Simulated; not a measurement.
# Y2O4Cu2, PBE +U: a self-consistent calculation at fixed positions

Program: an electronic-structure code (development build), plane waves with its own PAW datasets. The cell matches entry 1531596 of the Crystallography Open Database, at 1.024 times its volume per atom.

## Input

Lengths are in Å, energies in eV and positions fractional. Keys for the starting density, mixing and convergence are left out.

```yaml
crystal:
  lattice:
    - [3.56636809, 0.0, 0.0]
    - [-1.78318405, 3.08856124, 0.0]
    - [0.0, 0.0, 11.49215682]
  atoms:
    - { symbol: "Y", position: [0.0, 0.0, 0.0] }
    - { symbol: "Y", position: [0.0, 0.0, 0.5] }
    - { symbol: O, position: [0.3333, 0.6667, 0.0905] }
    - { symbol: O, position: [0.6666, 0.3333, 0.5905] }
    - { symbol: O, position: [0.3333, 0.6667, 0.4095] }
    - { symbol: O, position: [0.6667, 0.3334, 0.9095] }
    - { symbol: Cu, position: [0.3333, 0.6667, 0.25] }
    - { symbol: Cu, position: [0.6666, 0.3333, 0.75] }
kpoints:
  mp_grid: { grid: [6, 6, 2], shift: [0.0, 0.0, 0.0] }
magnetization:
  spin_polarized: true
scf:
  occupations: { method: fermi_dirac, width: 0.0359 }
hamiltonian:
  pseudopotentials: { kind: paw }
  xc: pbe
  hubbard:
    projectors: all-electron-ortho-atomic
    sites: [{ species: Cu, l: d, u_eff: 4.13 }]
basis:
  ecutwfc: 420
```

## Result

- Free energy: -23225.4921 eV per cell, -2903.1865 eV per atom (its zero depends on the PAW datasets)
- Energy extrapolated to zero smearing: -23225.4921 eV per cell
- Valence electrons: 84
- k-points at the start of the run: 40
- Spin: collinear, with every site's spin moment under 0.01 μB

Electrons near each atom are the smooth valence density's integral over a sphere (radii in Å: Y 1.40, O 0.95, Cu 1.40). The spheres may overlap, only waves up to 11 Å⁻¹ are summed, and the values aren't ionic charges.

| Atom | Electrons |
|---|---|
| Y 1 | 8.96 |
| Y 2 | 8.97 |
| O 3 | 5.72 |
| O 4 | 5.72 |
| O 5 | 5.72 |
| O 6 | 5.72 |
| Cu 7 | 19.00 |
| Cu 8 | 19.00 |

Long-wave Fourier components of the smooth valence density, as its integral over the cell times exp(-iG·r), in electrons:

| h k l | d, Å | Re | Im |
|---|---|---|---|
| 0 0 2 | 5.746 | -8.38 | 0.00 |
| 1 -1 0 | 3.089 | -13.2 | -0.01 |
| 1 0 0 | 3.089 | -13.2 | -0.01 |
| 0 1 0 | 3.089 | -13.2 | 0.00 |
| 1 -1 1 | 2.983 | 33.5 | 0.01 |
| 1 -1 -1 | 2.983 | -33.5 | -0.01 |
| 1 0 1 | 2.983 | -33.5 | -0.01 |
| 1 0 -1 | 2.983 | 33.5 | 0.01 |
| 0 1 1 | 2.983 | 33.5 | 0.00 |
| 0 1 -1 | 2.983 | -33.5 | 0.00 |
| 0 0 4 | 2.873 | 27.5 | 0.00 |
| 1 -1 2 | 2.720 | 19.7 | 0.00 |
| 1 -1 -2 | 2.720 | 19.7 | 0.00 |
| 1 0 2 | 2.720 | 19.7 | 0.01 |

This state isn't known to be the ground state.
